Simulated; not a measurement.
# P6Sr2, PBE: a self-consistent calculation at fixed positions

Program: an electronic-structure code (development build), plane waves with its own PAW datasets. The cell is strained, with displaced atoms. It was generated, and needn't be a real material.

## Input

Lengths are in Å, energies in eV and positions fractional. Keys for the starting density, mixing and convergence are left out.

```yaml
crystal:
  lattice:
    - [4.613771, 3.674535, -0.100086]
    - [4.590722, -3.645443, -0.226503]
    - [2.451008, -0.083385, -5.058693]
  atoms:
    - { symbol: P, position: [0.02221, 0.031376, 0.6717] }
    - { symbol: P, position: [0.990465, 0.997184, 0.314261] }
    - { symbol: Sr, position: [0.337215, 0.330664, 0.853887] }
    - { symbol: Sr, position: [0.66567, 0.672494, 0.148066] }
    - { symbol: P, position: [0.397702, 0.895282, 0.660082] }
    - { symbol: P, position: [0.113337, 0.602707, 0.299078] }
    - { symbol: P, position: [0.612206, 0.098201, 0.321879] }
    - { symbol: P, position: [0.885546, 0.388203, 0.694702] }
kpoints:
  mp_grid: { grid: [3, 4, 4], shift: [0.5, 0.0, 0.5] }
magnetization:
  spin_polarized: false
scf:
  occupations: { method: fermi_dirac }
  lower_state_search: "off"
hamiltonian:
  pseudopotentials: { kind: paw }
  xc: pbe
basis:
  ecutwfc: 420
```

## Result

- Free energy: -11626.6977 eV per cell, -1453.3372 eV per atom (its zero depends on the PAW datasets)
- Energy extrapolated to zero smearing: -11626.6914 eV per cell
- Valence electrons: 50
- k-points at the start of the run: 24
- Spin: not polarised

Electrons near each atom are the smooth valence density's integral over a sphere (radii in Å: P 1.39, Sr 1.40). The spheres may overlap, only waves up to 11 Å⁻¹ are summed, and the values aren't ionic charges.

| Atom | Electrons |
|---|---|
| P 1 | 5.04 |
| P 2 | 4.88 |
| Sr 3 | 8.09 |
| Sr 4 | 8.09 |
| P 5 | 5.04 |
| P 6 | 4.67 |
| P 7 | 5.06 |
| P 8 | 4.83 |

Long-wave Fourier components of the smooth valence density, as its integral over the cell times exp(-iG·r), in electrons:

| h k l | d, Å | Re | Im |
|---|---|---|---|
| 1 0 0 | 5.501 | -0.64 | -0.03 |
| 0 1 0 | 5.383 | 0.21 | -0.62 |
| 0 0 1 | 4.966 | 0.14 | -0.43 |
| 0 1 1 | 4.475 | 3.10 | -0.17 |
| 1 0 1 | 4.368 | 3.38 | -0.05 |
| 1 1 1 | 4.279 | -2.30 | 1.05 |
| 1 1 0 | 4.070 | -3.24 | -0.59 |
| 1 -1 0 | 3.658 | 6.15 | 0.67 |
| 1 0 -1 | 3.248 | -11.2 | 0.23 |
| 0 1 -1 | 3.159 | -12.4 | 0.25 |
| 1 -1 -1 | 2.997 | 6.52 | -0.19 |
| 1 -1 1 | 2.896 | 7.24 | -0.18 |
| 2 1 1 | 2.824 | 4.50 | -0.01 |
| 1 2 1 | 2.819 | 4.06 | -0.14 |

This state isn't known to be the ground state.
